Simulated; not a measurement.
# O3Cr2Sr, a composed functional: a self-consistent calculation at fixed positions

Program: an electronic-structure code (development build), plane waves with its own PAW datasets. The cell is a known structure type with other elements put in, at an estimated volume. It was generated, and needn't be a real material.

## Input

Lengths are in Å, energies in eV and positions fractional. Keys for the starting density, mixing and convergence are left out.

```yaml
crystal:
  lattice:
    - [3.96168505, 0.0, 0.0]
    - [1.98084303, -5.82613544, 0.0]
    - [0.0, 0.0, -3.51959456]
  atoms:
    - { symbol: O, position: [0.5, 0.0, 0.0], spin: 0.0 }
    - { symbol: Cr, position: [0.3342, 0.3316, 0.0], spin: 3.0 }
    - { symbol: Cr, position: [0.6658, 0.6684, 0.0], spin: -3.0 }
    - { symbol: O, position: [0.1699, 0.6602, 0.0], spin: 0.0 }
    - { symbol: O, position: [0.8301, 0.3398, 0.0], spin: 0.0 }
    - { symbol: Sr, position: [0.0, 0.0, 0.5], spin: 0.0 }
kpoints:
  mp_grid: { grid: [5, 3, 5], shift: [0, 0, 0] }
magnetization:
  spin_polarized: true
scf:
  occupations: { method: fermi_dirac }
hamiltonian:
  pseudopotentials: { kind: paw }
  xc:
    exchange: pbe
    correlation: pbe
    exx: { coeff: 0.364, omega: 0.175 }
basis:
  ecutwfc: 420
```

## Result

- Free energy: -12008.6920 eV per cell, -2001.4487 eV per atom (its zero depends on the PAW datasets)
- Energy extrapolated to zero smearing: -12008.6920 eV per cell
- Valence electrons: 56
- k-points at the start of the run: 24
- Spin: collinear
- Total spin moment of the cell: about 0.0 μB

Electrons near each atom are the smooth valence density's integral over a sphere (radii in Å: O 0.95, Cr 1.40, Sr 1.40). The spheres may overlap, only waves up to 11 Å⁻¹ are summed, and the values aren't ionic charges. The spin moments are the program's own, from other spheres that don't overlap.

| Atom | Electrons | Spin moment, μB |
|---|---|---|
| O 1 | 5.81 | 0.00 |
| Cr 2 | 13.95 | 2.86 |
| Cr 3 | 13.95 | -2.86 |
| O 4 | 5.84 | -0.01 |
| O 5 | 5.84 | 0.01 |
| Sr 6 | 8.08 | 0.00 |

Long-wave Fourier components of the smooth valence density, as its integral over the cell times exp(-iG·r), in electrons:

| h k l | d, Å | Re | Im |
|---|---|---|---|
| 0 1 0 | 5.826 | -4.65 | 0.00 |
| 1 1 0 | 3.751 | -4.98 | 0.00 |
| 1 0 0 | 3.751 | -4.98 | 0.00 |
| 0 0 1 | 3.520 | 30.0 | 0.00 |
| 0 1 1 | 3.013 | -14.2 | 0.00 |
| 0 1 -1 | 3.013 | -14.2 | 0.00 |
| 0 2 0 | 2.913 | -4.35 | 0.00 |
| 1 2 0 | 2.773 | 8.96 | 0.00 |
| 1 -1 0 | 2.773 | 8.96 | 0.00 |
| 1 0 1 | 2.567 | -12.4 | 0.00 |
| 1 0 -1 | 2.567 | -12.4 | 0.00 |
| 1 1 1 | 2.567 | -12.4 | 0.00 |
| 1 1 -1 | 2.567 | -12.4 | 0.00 |
| 0 2 1 | 2.244 | -10.3 | 0.00 |

This state isn't known to be the ground state.
